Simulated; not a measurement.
# SbSe4Na3, PBE: a self-consistent calculation at fixed positions

Program: an electronic-structure code (development build), plane waves with its own PAW datasets. The cell is strained, with displaced atoms. It was generated, and needn't be a real material.

## Input

Lengths are in Å, energies in eV and positions fractional. Keys for the starting density, mixing and convergence are left out.

```yaml
crystal:
  lattice:
    - [-3.892712, 3.872304, 3.887365]
    - [3.800653, -3.833981, 3.756982]
    - [3.91738, 3.858648, -3.849041]
  atoms:
    - { symbol: Sb, position: [0.973502, 0.984526, 0.994705] }
    - { symbol: Se, position: [0.386784, 0.379859, 0.375474] }
    - { symbol: Se, position: [0.646974, 0.024432, 0.032241] }
    - { symbol: Se, position: [0.033478, 0.030747, 0.642251] }
    - { symbol: Se, position: [0.002884, 0.616959, 0.991978] }
    - { symbol: Na, position: [0.000619, 0.495146, 0.488193] }
    - { symbol: Na, position: [0.458419, 0.988858, 0.465035] }
    - { symbol: Na, position: [0.510717, 0.506903, 0.998424] }
kpoints:
  mp_grid: { grid: [4, 4, 4], shift: [0.0, 0.5, 0.5] }
magnetization:
  spin_polarized: false
scf:
  occupations: { method: fermi_dirac }
  lower_state_search: "off"
hamiltonian:
  pseudopotentials: { kind: paw }
  xc: pbe
basis:
  ecutwfc: 420
```

## Result

- Free energy: -32825.4838 eV per cell, -4103.1855 eV per atom (its zero depends on the PAW datasets)
- Energy extrapolated to zero smearing: -32825.4832 eV per cell
- Valence electrons: 106
- k-points at the start of the run: 32
- Spin: not polarised

Electrons near each atom are the smooth valence density's integral over a sphere (radii in Å: Sb 1.40, Se 1.40, Na 1.40). The spheres may overlap, only waves up to 11 Å⁻¹ are summed, and the values aren't ionic charges.

| Atom | Electrons |
|---|---|
| Sb 1 | 13.17 |
| Se 2 | 14.93 |
| Se 3 | 15.06 |
| Se 4 | 14.92 |
| Se 5 | 14.99 |
| Na 6 | 8.18 |
| Na 7 | 8.17 |
| Na 8 | 8.19 |

Long-wave Fourier components of the smooth valence density, as the integral over the cell of the density times exp(-iG·r), in electrons:

| h k l | d, Å | Re | Im |
|---|---|---|---|
| 1 0 -1 | 5.496 | 10.9 | 1.59 |
| 0 0 1 | 5.479 | 13.6 | -2.91 |
| 1 0 0 | 5.463 | 13.2 | -0.71 |
| 1 -1 0 | 5.443 | 12.0 | -0.90 |
| 0 1 -1 | 5.408 | 11.8 | 3.22 |
| 0 1 0 | 5.366 | 11.2 | -3.25 |
| 1 -1 1 | 3.865 | -1.51 | 7.23 |
| 1 -1 -1 | 3.858 | -4.85 | -2.29 |
| 1 1 -1 | 3.821 | -5.70 | 6.69 |
| 1 0 -2 | 3.173 | -3.76 | 25.9 |
| 2 -1 -1 | 3.170 | -3.46 | -26.3 |
| 2 -1 0 | 3.166 | -6.54 | -22.1 |
| 2 0 -1 | 3.163 | -6.55 | -24.0 |
| 0 1 -2 | 3.158 | -2.74 | 29.7 |

This state isn't known to be the ground state.
